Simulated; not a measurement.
# Sr2CuO2Cl2, B3LYP: a self-consistent calculation at fixed positions

Program: an electronic-structure code (development build), plane waves with its own PAW datasets. The cell is strained, with displaced atoms. It was generated, and needn't be a real material.

## Input

Lengths are in Å, energies in eV and positions fractional. Keys for the starting density, mixing and convergence are left out.

```yaml
crystal:
  lattice:
    - [-0.010581, 3.944449, -0.007264]
    - [3.948558, -0.010581, -0.020146]
    - [2.008567, 1.981205, -7.734926]
  atoms:
    - { symbol: Sr, position: [0.391843, 0.370314, 0.218902] }
    - { symbol: Sr, position: [0.617543, 0.615986, 0.793573] }
    - { symbol: Cu, position: [0.011281, 0.014488, 0.986415] }
    - { symbol: O, position: [0.517051, 0.990663, 0.999168] }
    - { symbol: O, position: [0.022517, 0.485983, 0.99747] }
    - { symbol: Cl, position: [0.195813, 0.183353, 0.629855] }
    - { symbol: Cl, position: [0.819385, 0.829917, 0.363597] }
kpoints:
  mp_grid: { grid: [3, 3, 1], shift: [0, 0, 0] }
magnetization:
  spin_polarized: false
scf:
  occupations: { method: fermi_dirac }
hamiltonian:
  pseudopotentials: { kind: paw }
  xc: b3lyp
basis:
  ecutwfc: 420
```

## Result

The hybrid ran on the mesh above. Its free energy and density were then corrected to a 5×5×3 mesh, by adding the change that a BLYP run showed between the two meshes.

- Free energy: -17062.7584 eV per cell, -2437.5369 eV per atom (its zero depends on the PAW datasets)
- Valence electrons: 65
- k-points at the start of the run: 5
- Spin: not polarised

Electrons near each atom are the smooth valence density's integral over a sphere (radii in Å: Sr 1.40, Cu 1.40, O 0.95, Cl 1.28). The spheres may overlap, only waves up to 11 Å⁻¹ are summed, and the values aren't ionic charges.

| Atom | Electrons |
|---|---|
| Sr 1 | 8.07 |
| Sr 2 | 8.12 |
| Cu 3 | 19.07 |
| O 4 | 5.72 |
| O 5 | 5.73 |
| Cl 6 | 6.30 |
| Cl 7 | 6.30 |

Long-wave Fourier components of the smooth valence density, as the integral over the cell of the density times exp(-iG·r), in electrons:

| h k l | d, Å | Re | Im |
|---|---|---|---|
| 0 0 1 | 7.721 | 25.2 | 1.34 |
| 0 0 2 | 3.860 | 14.5 | 3.72 |
| 0 1 1 | 3.835 | 9.26 | -0.42 |
| 1 0 1 | 3.825 | 10.3 | 0.66 |
| 1 0 0 | 3.818 | 10.3 | -1.19 |
| 0 1 0 | 3.816 | 11.4 | -2.13 |
| 0 1 2 | 3.148 | 10.8 | 0.83 |
| 1 0 2 | 3.136 | 11.1 | 1.05 |
| 1 0 -1 | 3.125 | 11.9 | -1.98 |
| 0 1 -1 | 3.117 | 12.2 | -1.80 |
| 1 -1 0 | 2.798 | 20.4 | 1.35 |
| 1 1 1 | 2.783 | 20.0 | -1.38 |
| 1 -1 -1 | 2.635 | 3.64 | 0.87 |
| 1 -1 1 | 2.627 | 3.23 | 2.79 |

This state isn't known to be the ground state.
